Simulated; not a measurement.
# O6V2B2, PBE: a self-consistent calculation at fixed positions

Program: an electronic-structure code (development build), plane waves with its own PAW datasets. The cell is strained, with displaced atoms. It was generated, and needn't be a real material.

## Input

Lengths are in Å, energies in eV and positions fractional. Keys for the starting density, mixing and convergence are left out.

```yaml
crystal:
  lattice:
    - [2.131922, 3.918743, 0.004728]
    - [-2.455453, 4.105534, 0.058691]
    - [-2.404094, 1.469098, 5.035582]
  atoms:
    - { symbol: O, position: [0.965882, 0.497623, 0.759868] }
    - { symbol: O, position: [0.553697, 0.193182, 0.758506] }
    - { symbol: O, position: [0.24803, 0.798172, 0.740864] }
    - { symbol: O, position: [0.051996, 0.487714, 0.260038] }
    - { symbol: O, position: [0.459806, 0.774993, 0.257319] }
    - { symbol: O, position: [0.73421, 0.206101, 0.246807] }
    - { symbol: V, position: [0.007445, 0.984722, 0.010605], spin: 2.0 }
    - { symbol: V, position: [0.504738, 0.9962, 0.496126], spin: 2.0 }
    - { symbol: B, position: [0.251852, 0.487843, 0.748577] }
    - { symbol: B, position: [0.739468, 0.517382, 0.242723] }
kpoints:
  mp_grid: { grid: [5, 5, 4], shift: [0.0, 0.0, 0.0] }
magnetization:
  spin_polarized: true
scf:
  occupations: { method: tetrahedron }
hamiltonian:
  pseudopotentials: { kind: paw }
  xc: pbe
basis:
  ecutwfc: 420
```

## Result

- Free energy: -9548.2711 eV per cell, -954.8271 eV per atom (its zero depends on the PAW datasets)
- Valence electrons: 68
- k-points at the start of the run: 51
- Spin: collinear
- Total spin moment of the cell: about 4.0 μB

Electrons near each atom are the smooth valence density's integral over a sphere (radii in Å: O 0.95, V 1.40, B 1.15). The spheres may overlap, only waves up to 11 Å⁻¹ are summed, and the values aren't ionic charges. The spin moments are the program's own, from other spheres that don't overlap.

| Atom | Electrons | Spin moment, μB |
|---|---|---|
| O 1 | 6.02 | -0.01 |
| O 2 | 5.92 | -0.02 |
| O 3 | 5.83 | -0.03 |
| O 4 | 5.96 | -0.01 |
| O 5 | 6.01 | -0.02 |
| O 6 | 5.82 | -0.04 |
| V 7 | 12.44 | 1.58 |
| V 8 | 12.55 | 1.51 |
| B 9 | 5.78 | 0.01 |
| B 10 | 5.66 | 0.01 |

Long-wave Fourier components of the smooth valence density, as the integral over the cell of the density times exp(-iG·r), in electrons:

| h k l | d, Å | Re | Im |
|---|---|---|---|
| 0 0 1 | 4.997 | -0.11 | -0.92 |
| 0 1 1 | 3.999 | -0.02 | 0.07 |
| 1 1 0 | 3.853 | -0.07 | 1.07 |
| 1 0 0 | 3.710 | -0.50 | -0.33 |
| 0 1 0 | 3.568 | 10.8 | 0.90 |
| 1 1 1 | 3.551 | 10.9 | -0.09 |
| 1 0 -1 | 3.435 | 10.8 | -0.46 |
| 0 1 2 | 2.810 | 22.2 | -0.50 |
| 1 1 -1 | 2.716 | 20.8 | 1.44 |
| 1 0 1 | 2.667 | 20.6 | 0.48 |
| 0 0 2 | 2.498 | -10.9 | 0.46 |
| 1 1 2 | 2.416 | -0.15 | -2.73 |
| 0 1 -1 | 2.393 | -0.10 | -0.27 |
| 1 2 1 | 2.390 | 5.90 | 0.30 |

This state isn't known to be the ground state.
